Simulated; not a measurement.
# Si4Hf3LaPt4, PBE: a self-consistent calculation at fixed positions

Program: an electronic-structure code (development build), plane waves with its own PAW datasets. The cell is a crystal's, with a point defect. It was generated, and needn't be a real material.

## Input

Lengths are in Å, energies in eV and positions fractional. Keys for the starting density, mixing and convergence are left out.

```yaml
crystal:
  lattice:
    - [6.858353, 0.074956, -0.011783]
    - [0.044442, 4.031508, -0.000814]
    - [-0.013505, -0.001574, 7.741075]
  atoms:
    - { symbol: Si, position: [0.73711, 0.294481, 0.605034] }
    - { symbol: Si, position: [0.71619, 0.690802, 0.09793] }
    - { symbol: Si, position: [0.274939, 0.200844, 0.861941] }
    - { symbol: Si, position: [0.233863, 0.743614, 0.399062] }
    - { symbol: Hf, position: [0.060043, 0.200742, 0.172388] }
    - { symbol: La, position: [0.466355, 0.727021, 0.664236] }
    - { symbol: Hf, position: [0.506608, 0.268866, 0.311202] }
    - { symbol: Hf, position: [0.958881, 0.754981, 0.826758] }
    - { symbol: Pt, position: [0.156884, 0.249243, 0.561175] }
    - { symbol: Pt, position: [0.390851, 0.715528, 0.069952] }
    - { symbol: Pt, position: [0.660741, 0.260984, 0.948947] }
    - { symbol: Pt, position: [0.858997, 0.779267, 0.431291] }
kpoints:
  mp_grid: { grid: [3, 5, 3], shift: [0.0, 0.0, 0.0] }
magnetization:
  spin_polarized: false
scf:
  occupations: { method: fermi_dirac }
  lower_state_search: "off"
hamiltonian:
  pseudopotentials: { kind: paw }
  xc: pbe
basis:
  ecutwfc: 420
```

## Result

- Free energy: -106057.5133 eV per cell, -8838.1261 eV per atom (its zero depends on the PAW datasets)
- Energy extrapolated to zero smearing: -106057.4271 eV per cell
- Valence electrons: 177
- k-points at the start of the run: 23
- Spin: not polarised

Electrons near each atom are the smooth valence density's integral over a sphere (radii in Å: Si 1.40, Hf 1.40, La 1.40, Pt 1.40). The spheres may overlap, only waves up to 11 Å⁻¹ are summed, and the values aren't ionic charges.

| Atom | Electrons |
|---|---|
| Si 1 | 3.60 |
| Si 2 | 4.30 |
| Si 3 | 3.58 |
| Si 4 | 3.87 |
| Hf 5 | 23.79 |
| La 6 | 8.63 |
| Hf 7 | 23.96 |
| Hf 8 | 23.81 |
| Pt 9 | 17.19 |
| Pt 10 | 17.23 |
| Pt 11 | 17.30 |
| Pt 12 | 17.00 |

Long-wave Fourier components of the smooth valence density, as its integral over the cell times exp(-iG·r), in electrons:

| h k l | d, Å | Re | Im |
|---|---|---|---|
| 0 0 1 | 7.741 | 8.52 | -16.2 |
| 1 0 0 | 6.857 | 9.49 | -1.08 |
| 1 0 -1 | 5.142 | 4.92 | -12.0 |
| 1 0 1 | 5.124 | -11.5 | 20.4 |
| 0 1 0 | 4.031 | 1.45 | -13.6 |
| 0 0 2 | 3.870 | -1.37 | 7.26 |
| 0 1 -1 | 3.576 | 31.5 | 7.37 |
| 0 1 1 | 3.575 | -33.2 | 1.81 |
| 1 1 0 | 3.509 | 1.92 | 13.0 |
| 1 -1 0 | 3.442 | 24.0 | -14.4 |
| 2 0 0 | 3.429 | 37.5 | -2.05 |
| 1 0 -2 | 3.376 | 25.7 | 7.28 |
| 1 0 2 | 3.366 | -37.0 | 0.52 |
| 1 1 -1 | 3.198 | 35.2 | -3.52 |

This state isn't known to be the ground state.
